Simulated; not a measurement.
# Ru4Ga4, revPBE: a self-consistent calculation at fixed positions

Program: an electronic-structure code (development build), plane waves with its own PAW datasets. The cell is a known structure type with other elements put in, at an estimated volume. It was generated, and needn't be a real material.

## Input

Lengths are in Å, energies in eV and positions fractional. Keys for the starting density, mixing and convergence are left out.

```yaml
crystal:
  lattice:
    - [4.68934797, 0.0, 0.0]
    - [0.0, 4.66890617, 0.0]
    - [2.2164632, 0.0, 5.08817769]
  atoms:
    - { symbol: Ru, position: [0.2, 0.8501, 0.1006] }
    - { symbol: Ru, position: [0.3, 0.3501, 0.3994] }
    - { symbol: Ru, position: [0.8, 0.1499, 0.8994] }
    - { symbol: Ru, position: [0.7, 0.6499, 0.6006] }
    - { symbol: Ga, position: [0.197, 0.862, 0.606] }
    - { symbol: Ga, position: [0.303, 0.362, 0.894] }
    - { symbol: Ga, position: [0.803, 0.138, 0.394] }
    - { symbol: Ga, position: [0.697, 0.638, 0.106] }
kpoints:
  mp_grid: { grid: [4, 4, 4], shift: [0.5, 0.5, 0.5] }
magnetization:
  spin_polarized: false
scf:
  occupations: { method: methfessel_paxton, width: 0.0281 }
  lower_state_search: "off"
hamiltonian:
  pseudopotentials: { kind: paw }
  xc: revpbe
basis:
  ecutwfc: 420
```

## Result

- Free energy: -38683.6390 eV per cell, -4835.4549 eV per atom (its zero depends on the PAW datasets)
- Energy extrapolated to zero smearing: -38683.6390 eV per cell
- Valence electrons: 116
- k-points at the start of the run: 16
- Spin: not polarised

Electrons near each atom are the smooth valence density's integral over a sphere (radii in Å: Ru 1.40, Ga 1.40). The spheres may overlap, only waves up to 11 Å⁻¹ are summed, and the values aren't ionic charges.

| Atom | Electrons |
|---|---|
| Ru 1 | 15.34 |
| Ru 2 | 15.34 |
| Ru 3 | 15.34 |
| Ru 4 | 15.34 |
| Ga 5 | 12.56 |
| Ga 6 | 12.56 |
| Ga 7 | 12.56 |
| Ga 8 | 12.56 |

Long-wave Fourier components of the smooth valence density, as the integral over the cell of the density times exp(-iG·r), in electrons:

| h k l | d, Å | Re | Im |
|---|---|---|---|
| 1 0 1 | 4.218 | -1.46 | 0.00 |
| 0 1 1 | 3.440 | 0.76 | 0.00 |
| 0 1 -1 | 3.440 | 0.76 | 0.00 |
| 1 1 0 | 3.163 | 15.3 | 0.00 |
| 1 -1 0 | 3.163 | 15.3 | 0.00 |
| 1 1 1 | 3.130 | 4.11 | 0.00 |
| 1 -1 1 | 3.130 | -4.11 | 0.00 |
| 1 0 -1 | 2.782 | -0.05 | 0.00 |
| 0 0 2 | 2.544 | 17.6 | 0.00 |
| 1 1 -1 | 2.390 | 1.15 | 0.00 |
| 1 -1 -1 | 2.390 | -1.15 | 0.00 |
| 1 1 2 | 2.348 | -31.0 | 0.00 |
| 1 -1 2 | 2.348 | -31.0 | 0.00 |
| 0 2 0 | 2.334 | -13.9 | 0.00 |

This state isn't known to be the ground state.
